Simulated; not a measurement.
# Au2Tb2O4, a composed functional: a self-consistent calculation at fixed positions

Program: an electronic-structure code (development build), plane waves with its own PAW datasets. The cell is a known structure type with other elements put in, then strained and with its atoms displaced. It was generated, and needn't be a real material.

## Input

Lengths are in Å, energies in eV and positions fractional. Keys for the starting density, mixing and convergence are left out.

```yaml
crystal:
  lattice:
    - [1.701084, 3.004421, -0.00875]
    - [-1.742501, 3.028333, -0.021]
    - [0.0467, -0.065478, 12.964574]
  atoms:
    - { symbol: Au, position: [0.387014, 0.326308, 0.238547] }
    - { symbol: Au, position: [0.647293, 0.675171, 0.754194] }
    - { symbol: Tb, position: [0.99394, 0.013746, 0.002547] }
    - { symbol: Tb, position: [0.988765, 0.027585, 0.495151] }
    - { symbol: O, position: [0.355524, 0.318823, 0.079096] }
    - { symbol: O, position: [0.628705, 0.69794, 0.577239] }
    - { symbol: O, position: [0.347238, 0.373237, 0.427389] }
    - { symbol: O, position: [0.644795, 0.679392, 0.922631] }
kpoints:
  mp_grid: { grid: [6, 6, 2], shift: [0.0, 0.0, 0.0] }
magnetization:
  spin_polarized: false
scf:
  occupations: { method: fermi_dirac }
  lower_state_search: standard
hamiltonian:
  pseudopotentials: { kind: paw }
  xc: { exchange: r2scan, correlation: pbesol }
basis:
  ecutwfc: 500
```

## Result

- Free energy: -48567.2156 eV per cell, -6070.9020 eV per atom (its zero depends on the PAW datasets)
- Energy extrapolated to zero smearing: -48567.2137 eV per cell
- Valence electrons: 100
- k-points at the start of the run: 40
- Spin: not polarised

Electrons near each atom are the smooth valence density's integral over a sphere (radii in Å: Au 1.40, Tb 1.40, O 0.95). The spheres may overlap, only waves up to 11 Å⁻¹ are summed, and the values aren't ionic charges.

| Atom | Electrons |
|---|---|
| Au 1 | 17.66 |
| Au 2 | 17.60 |
| Tb 3 | 17.04 |
| Tb 4 | 17.10 |
| O 5 | 5.80 |
| O 6 | 5.72 |
| O 7 | 5.77 |
| O 8 | 5.75 |

Long-wave Fourier components of the smooth valence density, as its integral over the cell times exp(-iG·r), in electrons:

| h k l | d, Å | Re | Im |
|---|---|---|---|
| 0 0 1 | 12.964 | 1.67 | -0.68 |
| 0 0 2 | 6.482 | 12.5 | -1.32 |
| 0 0 3 | 4.321 | -4.99 | -2.24 |
| 0 0 4 | 3.241 | 42.6 | 3.22 |
| 1 1 0 | 3.016 | 8.22 | -0.44 |
| 0 1 0 | 3.008 | 3.74 | -1.91 |
| 1 0 0 | 2.973 | -4.12 | 2.51 |
| 1 1 -1 | 2.944 | -30.3 | 4.19 |
| 0 1 -1 | 2.938 | 28.0 | -0.60 |
| 1 1 1 | 2.931 | 27.6 | -2.86 |
| 0 1 1 | 2.923 | -27.1 | -0.08 |
| 1 0 1 | 2.898 | -23.3 | 0.76 |
| 1 0 -1 | 2.897 | 22.1 | -1.14 |
| 1 1 -2 | 2.745 | 22.9 | -3.46 |

This state isn't known to be the ground state.
